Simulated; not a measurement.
# Hg7In7, a composed functional: a self-consistent calculation at fixed positions

Program: an electronic-structure code (development build), plane waves with its own PAW datasets. The cell is a slab in vacuum. It was generated, and needn't be a real material.

## Input

Lengths are in Å, energies in eV and positions fractional. Keys for the starting density, mixing and convergence are left out.

```yaml
crystal:
  lattice:
    - [3.607842, 0.0, 0.0]
    - [-0.001521, 4.863853, 0.0]
    - [0.0, 0.0, 34.60366592]
  atoms:
    - { symbol: Hg, position: [0.670689, 0.144693, 0.26289533] }
    - { symbol: Hg, position: [0.221426, 0.399698, 0.33692566] }
    - { symbol: Hg, position: [0.769825, 0.770319, 0.42258382] }
    - { symbol: Hg, position: [0.381701, 0.986873, 0.4929756] }
    - { symbol: Hg, position: [0.747867, 0.23062, 0.5851319] }
    - { symbol: Hg, position: [0.090584, 0.549476, 0.66674355] }
    - { symbol: Hg, position: [0.745085, 0.788677, 0.75436129] }
    - { symbol: In, position: [0.169596, 0.592969, 0.24563871] }
    - { symbol: In, position: [0.759588, 0.912637, 0.33637387] }
    - { symbol: In, position: [0.300662, 0.180693, 0.41989872] }
    - { symbol: In, position: [0.783489, 0.479594, 0.50611575] }
    - { symbol: In, position: [0.282825, 0.773587, 0.59888673] }
    - { symbol: In, position: [0.838862, 0.957991, 0.67622706] }
    - { symbol: In, position: [0.344832, 0.174679, 0.74789536] }
kpoints:
  mp_grid: { grid: [5, 4, 1], shift: [0.0, 0.5, 0.0] }
magnetization:
  spin_polarized: false
scf:
  occupations: { method: fermi_dirac }
  lower_state_search: "off"
hamiltonian:
  pseudopotentials: { kind: paw }
  xc:
    exchange: { pbe: { weight: 1.0, kappa: 0.754, mu: 0.2215 } }
    correlation: pbesol
efield:
  axis: 3
  dipole_correction: true
  amplitude: -0.299
basis:
  ecutwfc: 420
```

## Result

- Free energy: -136064.3570 eV per cell, -9718.8826 eV per atom (its zero depends on the PAW datasets)
- Energy extrapolated to zero smearing: -136064.2487 eV per cell
- Valence electrons: 231
- k-points at the start of the run: 10
- Spin: not polarised

Electrons near each atom are the smooth valence density's integral over a sphere (radii in Å: Hg 1.40, In 1.40). The spheres may overlap, only waves up to 11 Å⁻¹ are summed, and the values aren't ionic charges.

| Atom | Electrons |
|---|---|
| Hg 1 | 18.61 |
| Hg 2 | 18.60 |
| Hg 3 | 18.68 |
| Hg 4 | 18.66 |
| Hg 5 | 18.59 |
| Hg 6 | 18.92 |
| Hg 7 | 18.74 |
| In 8 | 11.34 |
| In 9 | 11.43 |
| In 10 | 11.53 |
| In 11 | 11.39 |
| In 12 | 11.46 |
| In 13 | 11.85 |
| In 14 | 11.57 |

Long-wave Fourier components of the smooth valence density, as its integral over the cell times exp(-iG·r), in electrons:

| h k l | d, Å | Re | Im |
|---|---|---|---|
| 0 0 1 | 34.604 | -123 | 2.59 |
| 0 0 2 | 17.302 | -33.3 | 3.24 |
| 0 0 3 | 11.535 | 35.6 | -6.33 |
| 0 0 4 | 8.651 | 28.7 | 3.02 |
| 0 0 5 | 6.921 | -11.6 | -6.77 |
| 0 0 6 | 5.767 | -25.3 | 15.3 |
| 0 0 7 | 4.943 | -4.14 | -11.9 |
| 0 1 0 | 4.864 | 16.1 | 3.70 |
| 0 1 1 | 4.816 | -28.9 | 3.74 |
| 0 1 -1 | 4.816 | 8.93 | -4.05 |
| 0 1 2 | 4.682 | 5.94 | 5.92 |
| 0 1 -2 | 4.682 | 4.04 | -10.1 |
| 0 1 3 | 4.482 | 13.8 | -15.2 |
| 0 1 -3 | 4.482 | -40.7 | 13.4 |

This state isn't known to be the ground state.
